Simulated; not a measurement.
# Tb2Mg4, a composed functional: a self-consistent calculation at fixed positions

Program: an electronic-structure code (development build), plane waves with its own PAW datasets. The cell is a known structure type with other elements put in, at an estimated volume. It was generated, and needn't be a real material.

## Input

Lengths are in Å, energies in eV and positions fractional. Keys for the starting density, mixing and convergence are left out.

```yaml
crystal:
  lattice:
    - [0.0, 3.840904, 3.840904]
    - [3.840904, 0.0, 3.840904]
    - [3.840904, 3.840904, 0.0]
  atoms:
    - { symbol: Tb, position: [0.0, 0.0, 0.0] }
    - { symbol: Tb, position: [0.25, 0.25, 0.25] }
    - { symbol: Mg, position: [0.625, 0.625, 0.625] }
    - { symbol: Mg, position: [0.125, 0.625, 0.625] }
    - { symbol: Mg, position: [0.625, 0.625, 0.125] }
    - { symbol: Mg, position: [0.625, 0.125, 0.625] }
kpoints:
  mp_grid: { grid: [2, 2, 2], shift: [0, 0, 0] }
magnetization:
  spin_polarized: false
scf:
  occupations: { method: gaussian, width: 0.1572 }
hamiltonian:
  pseudopotentials: { kind: paw }
  xc:
    exchange: hjs_pbesol
    correlation: pbesol
    exx: { coeff: 0.208, omega: 0.19 }
basis:
  ecutwfc: 420
```

## Result

The hybrid ran on the mesh above. Its free energy and density were then corrected to a 4×4×4 mesh, by adding the change that a PBEsol run showed between the two meshes.

- Free energy: -27368.4591 eV per cell, -4561.4098 eV per atom (its zero depends on the PAW datasets)
- Valence electrons: 78
- Spin: not polarised

Electrons near each atom are the smooth valence density's integral over a sphere (radii in Å: Tb 1.40, Mg 1.40). The spheres may overlap, only waves up to 11 Å⁻¹ are summed, and the values aren't ionic charges.

| Atom | Electrons |
|---|---|
| Tb 1 | 16.90 |
| Tb 2 | 16.90 |
| Mg 3 | 9.38 |
| Mg 4 | 9.38 |
| Mg 5 | 9.38 |
| Mg 6 | 9.38 |

Long-wave Fourier components of the smooth valence density, as the integral over the cell of the density times exp(-iG·r), in electrons:

| h k l | d, Å | Re | Im |
|---|---|---|---|
| 0 0 1 | 4.435 | 2.84 | -2.84 |
| 0 1 0 | 4.435 | 2.84 | -2.84 |
| 1 0 0 | 4.435 | 2.84 | -2.84 |
| 1 1 1 | 4.435 | 2.84 | 2.84 |
| 1 2 1 | 2.716 | 21.1 | 0.00 |
| 2 1 1 | 2.716 | 21.1 | 0.00 |
| 0 1 -1 | 2.716 | 21.1 | 0.00 |
| 1 0 -1 | 2.716 | 21.1 | 0.00 |
| 1 1 2 | 2.716 | 21.1 | 0.00 |
| 1 -1 0 | 2.716 | 21.1 | 0.00 |
| 0 1 2 | 2.316 | 18.0 | 18.0 |
| 0 2 1 | 2.316 | 18.0 | 18.0 |
| 1 0 2 | 2.316 | 18.0 | 18.0 |
| 1 1 -1 | 2.316 | 18.0 | -18.0 |

A later search on this cell and these settings reached a lower state, so the state above isn't the ground state. Spin polarisation was switched off, and a magnetic state may lie much lower.
